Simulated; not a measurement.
# Rb2TbSi2, r2SCAN: a self-consistent calculation at fixed positions

Program: an electronic-structure code (development build), plane waves with its own PAW datasets. The cell is a known structure type with other elements put in, at an estimated volume. It was generated, and needn't be a real material.

## Input

Lengths are in Å, energies in eV and positions fractional. Keys for the starting density, mixing and convergence are left out.

```yaml
crystal:
  lattice:
    - [0.0, 4.910955, 0.0]
    - [4.910955, 0.0, 0.0]
    - [2.455478, 2.455478, -5.918458]
  atoms:
    - { symbol: Rb, position: [0.75, 0.25, 0.5] }
    - { symbol: Rb, position: [0.25, 0.75, 0.5] }
    - { symbol: Tb, position: [0.0, 0.0, 0.0] }
    - { symbol: Si, position: [0.372, 0.372, 0.256] }
    - { symbol: Si, position: [0.628, 0.628, 0.744] }
kpoints:
  mp_grid: { grid: [4, 4, 3], shift: [0.5, 0.5, 0.5] }
magnetization:
  spin_polarized: false
scf:
  occupations: { method: fermi_dirac, width: 0.0274 }
  lower_state_search: standard
hamiltonian:
  pseudopotentials: { kind: paw }
  xc: r2scan
basis:
  ecutwfc: 500
```

## Result

- Free energy: -17779.1218 eV per cell, -3555.8244 eV per atom (its zero depends on the PAW datasets)
- Energy extrapolated to zero smearing: -17779.1038 eV per cell
- Valence electrons: 45
- k-points at the start of the run: 16
- Spin: not polarised

Electrons near each atom are the smooth valence density's integral over a sphere (radii in Å: Rb 1.40, Tb 1.40, Si 1.40). The spheres may overlap, only waves up to 11 Å⁻¹ are summed, and the values aren't ionic charges.

| Atom | Electrons |
|---|---|
| Rb 1 | 7.69 |
| Rb 2 | 7.69 |
| Tb 3 | 16.64 |
| Si 4 | 3.08 |
| Si 5 | 3.08 |

Long-wave Fourier components of the smooth valence density, as its integral over the cell times exp(-iG·r), in electrons:

| h k l | d, Å | Re | Im |
|---|---|---|---|
| 0 0 1 | 5.918 | 1.80 | 0.00 |
| 0 1 0 | 4.536 | 11.3 | 0.00 |
| 0 1 1 | 4.536 | 11.3 | 0.00 |
| 1 0 0 | 4.536 | 11.3 | 0.00 |
| 1 0 1 | 4.536 | 11.3 | 0.00 |
| 1 1 1 | 3.473 | 5.99 | 0.00 |
| 1 -1 0 | 3.473 | 5.96 | 0.00 |
| 0 1 2 | 3.076 | 13.7 | 0.00 |
| 0 1 -1 | 3.076 | 13.7 | 0.00 |
| 1 0 2 | 3.076 | 13.7 | 0.00 |
| 1 0 -1 | 3.076 | 13.7 | 0.00 |
| 1 1 0 | 2.995 | 19.7 | 0.00 |
| 1 -1 1 | 2.995 | 19.7 | 0.00 |
| 1 -1 -1 | 2.995 | 19.7 | 0.00 |

This state isn't known to be the ground state.
